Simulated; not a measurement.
# ReSm2, PBEsol: a self-consistent calculation at fixed positions

Program: an electronic-structure code (development build), plane waves with its own PAW datasets. The cell is a known structure type with other elements put in, at an estimated volume. It was generated, and needn't be a real material.

## Input

Lengths are in Å, energies in eV and positions fractional. Keys for the starting density, mixing and convergence are left out.

```yaml
crystal:
  lattice:
    - [0.0, 3.2932019, 3.2932019]
    - [3.2932019, 0.0, 3.2932019]
    - [3.2932019, 3.2932019, 0.0]
  atoms:
    - { symbol: Re, position: [0.0, 0.0, 0.0] }
    - { symbol: Sm, position: [0.25, 0.25, 0.25] }
    - { symbol: Sm, position: [0.75, 0.75, 0.75] }
kpoints:
  mp_grid: { grid: [5, 5, 5], shift: [0.0, 0.0, 0.0] }
magnetization:
  spin_polarized: false
scf:
  occupations: { method: fermi_dirac }
  lower_state_search: "off"
hamiltonian:
  pseudopotentials: { kind: paw }
  xc: pbesol
basis:
  ecutwfc: 420
```

## Result

- Free energy: -27017.3736 eV per cell, -9005.7912 eV per atom (its zero depends on the PAW datasets)
- Energy extrapolated to zero smearing: -27016.7196 eV per cell
- Valence electrons: 47
- k-points at the start of the run: 10
- Spin: not polarised

Electrons near each atom are the smooth valence density's integral over a sphere (radii in Å: Re 1.40, Sm 1.40). The spheres may overlap, only waves up to 11 Å⁻¹ are summed, and the values aren't ionic charges.

| Atom | Electrons |
|---|---|
| Re 1 | 13.88 |
| Sm 2 | 14.01 |
| Sm 3 | 14.01 |

Long-wave Fourier components of the smooth valence density, as its integral over the cell times exp(-iG·r), in electrons:

| h k l | d, Å | Re | Im |
|---|---|---|---|
| 0 0 1 | 3.803 | 10.2 | 0.00 |
| 0 1 0 | 3.803 | 10.2 | 0.00 |
| 1 0 0 | 3.803 | 10.2 | 0.00 |
| 1 1 1 | 3.803 | 10.2 | 0.00 |
| 0 1 1 | 3.293 | -9.73 | 0.00 |
| 1 0 1 | 3.293 | -9.73 | 0.00 |
| 1 1 0 | 3.293 | -9.73 | 0.00 |
| 0 1 -1 | 2.329 | 18.7 | 0.00 |
| 1 0 -1 | 2.329 | 18.7 | 0.00 |
| 1 1 2 | 2.329 | 18.7 | 0.00 |
| 1 2 1 | 2.329 | 18.7 | 0.00 |
| 1 -1 0 | 2.329 | 18.7 | 0.00 |
| 2 1 1 | 2.329 | 18.7 | 0.00 |
| 0 1 2 | 1.986 | 4.38 | 0.00 |

This state isn't known to be the ground state.
